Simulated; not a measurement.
# B4Os6Lu2, r2SCAN: a self-consistent calculation at fixed positions

Program: an electronic-structure code (development build), plane waves with its own PAW datasets. The cell is a slab in vacuum. It was generated, and needn't be a real material.

## Input

Lengths are in Å, energies in eV and positions fractional. Keys for the starting density, mixing and convergence are left out.

```yaml
crystal:
  lattice:
    - [2.97385, 0.0, 0.0]
    - [-0.05922, 5.344797, 0.0]
    - [0.0, 0.0, 24.80878915]
  atoms:
    - { symbol: B, position: [0.9674, 0.411825, 0.34262051] }
    - { symbol: B, position: [0.996043, 0.907746, 0.52962994] }
    - { symbol: B, position: [0.991081, 0.909013, 0.40065654] }
    - { symbol: B, position: [0.956245, 0.403103, 0.59401155] }
    - { symbol: Os, position: [0.543451, 0.178494, 0.37125468] }
    - { symbol: Os, position: [0.469592, 0.65733, 0.56332571] }
    - { symbol: Os, position: [0.509646, 0.663049, 0.37306848] }
    - { symbol: Os, position: [0.46715, 0.181811, 0.56377983] }
    - { symbol: Os, position: [0.503162, 0.923246, 0.46668436] }
    - { symbol: Os, position: [0.448235, 0.428937, 0.65466758] }
    - { symbol: Lu, position: [0.006373, 0.406501, 0.46392447] }
    - { symbol: Lu, position: [0.947174, 0.904273, 0.65737949] }
kpoints:
  mp_grid: { grid: [6, 4, 1], shift: [0.5, 0.0, 0.0] }
magnetization:
  spin_polarized: false
scf:
  occupations: { method: fermi_dirac }
  lower_state_search: "off"
hamiltonian:
  pseudopotentials: { kind: paw }
  xc: r2scan
efield:
  axis: 3
  dipole_correction: true
basis:
  ecutwfc: 500
```

## Result

- Free energy: -98497.1087 eV per cell, -8208.0924 eV per atom (its zero depends on the PAW datasets)
- Energy extrapolated to zero smearing: -98496.9664 eV per cell
- Valence electrons: 158
- k-points at the start of the run: 12
- Spin: not polarised

Electrons near each atom are the smooth valence density's integral over a sphere (radii in Å: B 1.15, Os 1.40, Lu 1.40). The spheres may overlap, only waves up to 11 Å⁻¹ are summed, and the values aren't ionic charges.

| Atom | Electrons |
|---|---|
| B 1 | 3.31 |
| B 2 | 3.38 |
| B 3 | 3.49 |
| B 4 | 3.79 |
| Os 5 | 15.39 |
| Os 6 | 15.45 |
| Os 7 | 15.34 |
| Os 8 | 15.49 |
| Os 9 | 15.33 |
| Os 10 | 15.06 |
| Lu 11 | 23.05 |
| Lu 12 | 22.95 |

Long-wave Fourier components of the smooth valence density, as its integral over the cell times exp(-iG·r), in electrons:

| h k l | d, Å | Re | Im |
|---|---|---|---|
| 0 0 1 | 24.809 | -123 | 12.4 |
| 0 0 2 | 12.404 | 44.7 | -9.40 |
| 0 0 3 | 8.270 | 20.1 | -7.16 |
| 0 0 4 | 6.202 | -34.5 | 20.2 |
| 0 1 0 | 5.345 | -3.41 | -1.01 |
| 0 1 1 | 5.225 | -2.06 | 9.37 |
| 0 1 -1 | 5.225 | 11.5 | -3.49 |
| 0 0 5 | 4.962 | 7.64 | -16.6 |
| 0 1 2 | 4.909 | 0.53 | -13.9 |
| 0 1 -2 | 4.909 | -14.8 | 0.49 |
| 0 1 3 | 4.489 | 4.89 | 10.5 |
| 0 1 -3 | 4.489 | 9.98 | 5.99 |
| 0 0 6 | 4.135 | 21.6 | 1.02 |
| 0 1 4 | 4.049 | -6.62 | -2.37 |

This state isn't known to be the ground state.
